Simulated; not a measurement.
# Mg3Tm3Ga3, PBE +U: a self-consistent calculation at fixed positions

Program: an electronic-structure code (development build), plane waves with its own PAW datasets. The cell is strained, with displaced atoms. It was generated, and needn't be a real material.

## Input

Lengths are in Å, energies in eV and positions fractional. Keys for the starting density, mixing and convergence are left out.

```yaml
crystal:
  lattice:
    - [3.730266, 6.184503, 0.058992]
    - [-3.274492, 5.921362, -0.092499]
    - [0.092328, -0.01179, 4.391999]
  atoms:
    - { symbol: Mg, position: [0.19485, 0.759707, 0.523434] }
    - { symbol: Mg, position: [0.741844, 0.024805, 0.514483] }
    - { symbol: Mg, position: [0.028166, 0.233833, 0.490404] }
    - { symbol: Tm, position: [0.54657, 0.483618, 0.009455], spin: 2.0 }
    - { symbol: Tm, position: [0.421717, 0.016888, 0.003845], spin: -2.0 }
    - { symbol: Tm, position: [0.984917, 0.60325, 0.008925], spin: 2.0 }
    - { symbol: Ga, position: [0.691969, 0.686076, 0.520191] }
    - { symbol: Ga, position: [0.343765, 0.28103, 0.561365] }
    - { symbol: Ga, position: [0.056108, 0.95747, 0.007585] }
kpoints:
  mp_grid: { grid: [3, 3, 4], shift: [0.0, 0.0, 0.5] }
magnetization:
  spin_polarized: true
scf:
  occupations: { method: fermi_dirac }
hamiltonian:
  pseudopotentials: { kind: paw }
  xc: pbe
  hubbard:
    projectors: all-electron-ortho-atomic
    sites: [{ species: Tm, l: f, u_eff: 7.19 }]
basis:
  ecutwfc: 420
```

## Result

- Free energy: -55853.8988 eV per cell, -6205.9888 eV per atom (its zero depends on the PAW datasets)
- Energy extrapolated to zero smearing: -55853.7892 eV per cell
- Valence electrons: 138
- k-points at the start of the run: 18
- Spin: collinear
- Total spin moment of the cell: about 1.1 μB

Electrons near each atom are the smooth valence density's integral over a sphere (radii in Å: Mg 1.40, Tm 1.40, Ga 1.40). The spheres may overlap, only waves up to 11 Å⁻¹ are summed, and the values aren't ionic charges. The spin moments are the program's own, from other spheres that don't overlap.

| Atom | Electrons | Spin moment, μB |
|---|---|---|
| Mg 1 | 9.23 | 0.00 |
| Mg 2 | 9.18 | 0.00 |
| Mg 3 | 9.16 | 0.00 |
| Tm 4 | 20.99 | 1.03 |
| Tm 5 | 21.15 | -1.03 |
| Tm 6 | 21.09 | 1.03 |
| Ga 7 | 12.18 | 0.01 |
| Ga 8 | 12.29 | 0.00 |
| Ga 9 | 12.26 | 0.00 |

Long-wave Fourier components of the smooth valence density, as its integral over the cell times exp(-iG·r), in electrons:

| h k l | d, Å | Re | Im |
|---|---|---|---|
| 1 0 0 | 6.255 | -5.68 | -5.80 |
| 1 1 0 | 6.040 | -12.6 | 0.86 |
| 0 1 0 | 5.859 | -1.58 | 9.13 |
| 0 0 1 | 4.389 | 22.0 | 3.79 |
| 1 0 1 | 3.652 | -4.05 | -8.52 |
| 2 1 0 | 3.608 | 3.04 | 9.45 |
| 0 1 -1 | 3.582 | -8.94 | 10.3 |
| 1 1 -1 | 3.564 | 5.46 | -0.61 |
| 1 1 1 | 3.537 | -0.83 | -5.91 |
| 1 0 -1 | 3.536 | -8.53 | -2.97 |
| 1 -1 0 | 3.493 | 9.71 | -26.2 |
| 0 1 1 | 3.447 | -5.63 | 10.9 |
| 1 2 0 | 3.380 | -7.69 | -1.26 |
| 2 0 0 | 3.127 | 29.1 | -3.91 |

This state isn't known to be the ground state. An open f shell has many self-consistent states, and a run often ends in a higher one.
